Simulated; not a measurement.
# Ge4Zr2, r2SCAN: a self-consistent calculation at fixed positions

Program: an electronic-structure code (development build), plane waves with its own PAW datasets. The cell is disordered. It was generated, and needn't be a real material.

## Input

Lengths are in Å, energies in eV and positions fractional. Keys for the starting density, mixing and convergence are left out.

```yaml
crystal:
  lattice:
    - [4.554773, 0.235495, 1.22027]
    - [0.02452, 4.717812, 0.082914]
    - [0.109988, 0.466988, 5.132202]
  atoms:
    - { symbol: Ge, position: [0.741992, 0.979986, 0.10545] }
    - { symbol: Ge, position: [0.474837, 0.205364, 0.7988] }
    - { symbol: Zr, position: [0.067534, 0.036458, 0.455168] }
    - { symbol: Zr, position: [0.938135, 0.497222, 0.849546] }
    - { symbol: Ge, position: [0.351323, 0.736619, 0.024528] }
    - { symbol: Ge, position: [0.522944, 0.403588, 0.339177] }
kpoints:
  mp_grid: { grid: [4, 4, 4], shift: [0.0, 0.5, 0.5] }
magnetization:
  spin_polarized: false
scf:
  occupations: { method: fermi_dirac, width: 0.0627 }
  lower_state_search: "off"
hamiltonian:
  pseudopotentials: { kind: paw }
  xc: r2scan
basis:
  ecutwfc: 500
```

## Result

- Free energy: -25599.5648 eV per cell, -4266.5941 eV per atom (its zero depends on the PAW datasets)
- Energy extrapolated to zero smearing: -25599.5360 eV per cell
- Valence electrons: 80
- k-points at the start of the run: 32
- Spin: not polarised

Electrons near each atom are the smooth valence density's integral over a sphere (radii in Å: Ge 1.40, Zr 1.40). The spheres may overlap, only waves up to 11 Å⁻¹ are summed, and the values aren't ionic charges.

| Atom | Electrons |
|---|---|
| Ge 1 | 13.40 |
| Ge 2 | 13.36 |
| Zr 3 | 10.11 |
| Zr 4 | 10.24 |
| Ge 5 | 13.37 |
| Ge 6 | 13.29 |

Long-wave Fourier components of the smooth valence density, as the integral over the cell of the density times exp(-iG·r), in electrons:

| h k l | d, Å | Re | Im |
|---|---|---|---|
| 0 0 1 | 4.922 | 15.2 | -3.12 |
| 0 1 0 | 4.689 | 3.99 | -6.94 |
| 1 0 0 | 4.527 | -14.8 | 1.83 |
| 1 0 1 | 3.919 | -1.70 | 7.36 |
| 0 1 1 | 3.569 | 8.86 | 9.31 |
| 1 1 0 | 3.307 | 10.9 | 11.9 |
| 0 1 -1 | 3.244 | -3.92 | 15.8 |
| 1 -1 0 | 3.209 | -0.36 | -3.74 |
| 1 1 1 | 3.171 | -5.76 | -12.8 |
| 1 0 -1 | 2.948 | -10.6 | -0.71 |
| 1 -1 1 | 2.866 | -7.29 | 1.94 |
| 1 -1 -1 | 2.539 | -27.2 | 23.6 |
| 1 0 2 | 2.470 | 13.0 | -10.3 |
| 0 0 2 | 2.461 | 1.82 | 8.58 |

This state isn't known to be the ground state.
